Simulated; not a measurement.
# ThAs, PBE: a self-consistent calculation at fixed positions

Program: an electronic-structure code (development build), plane waves with its own PAW datasets. The cell matches entry 9008741 of the Crystallography Open Database, at 0.995 times its volume per atom.

## Input

Lengths are in Å, energies in eV and positions fractional. Keys for the starting density, mixing and convergence are left out.

```yaml
crystal:
  lattice:
    - [0.0, 2.98063, 2.98063]
    - [2.98063, 0.0, 2.98063]
    - [2.98063, 2.98063, 0.0]
  atoms:
    - { symbol: Th, position: [0.0, 0.0, 0.0] }
    - { symbol: As, position: [0.5, 0.5, 0.5] }
kpoints:
  mp_grid: { grid: [5, 5, 5], shift: [0.0, 0.0, 0.0] }
magnetization:
  spin_polarized: false
scf:
  occupations: { method: fermi_dirac, width: 0.0258 }
  lower_state_search: "off"
hamiltonian:
  pseudopotentials: { kind: paw }
  xc: pbe
basis:
  ecutwfc: 420
```

## Result

- Free energy: -18092.6026 eV per cell, -9046.3013 eV per atom (its zero depends on the PAW datasets)
- Energy extrapolated to zero smearing: -18092.5990 eV per cell
- Valence electrons: 27
- k-points at the start of the run: 10
- Spin: not polarised

Electrons near each atom are the smooth valence density's integral over a sphere (radii in Å: Th 1.40, As 1.40). The spheres may overlap, only waves up to 11 Å⁻¹ are summed, and the values aren't ionic charges.

| Atom | Electrons |
|---|---|
| Th 1 | 8.54 |
| As 2 | 14.37 |

Long-wave Fourier components of the smooth valence density, as its integral over the cell times exp(-iG·r), in electrons:

| h k l | d, Å | Re | Im |
|---|---|---|---|
| 0 0 1 | 3.442 | -6.13 | 0.00 |
| 0 1 0 | 3.442 | -6.13 | 0.00 |
| 1 0 0 | 3.442 | -6.13 | 0.00 |
| 1 1 1 | 3.442 | -6.13 | 0.00 |
| 0 1 1 | 2.981 | 13.8 | 0.00 |
| 1 0 1 | 2.981 | 13.8 | 0.00 |
| 1 1 0 | 2.981 | 13.8 | 0.00 |
| 0 1 -1 | 2.108 | 8.86 | 0.00 |
| 1 0 -1 | 2.108 | 8.86 | 0.00 |
| 1 1 2 | 2.108 | 8.86 | 0.00 |
| 1 -1 0 | 2.108 | 8.86 | 0.00 |
| 1 2 1 | 2.108 | 8.86 | 0.00 |
| 2 1 1 | 2.108 | 8.86 | 0.00 |
| 0 1 2 | 1.797 | -5.78 | 0.00 |

This state isn't known to be the ground state.
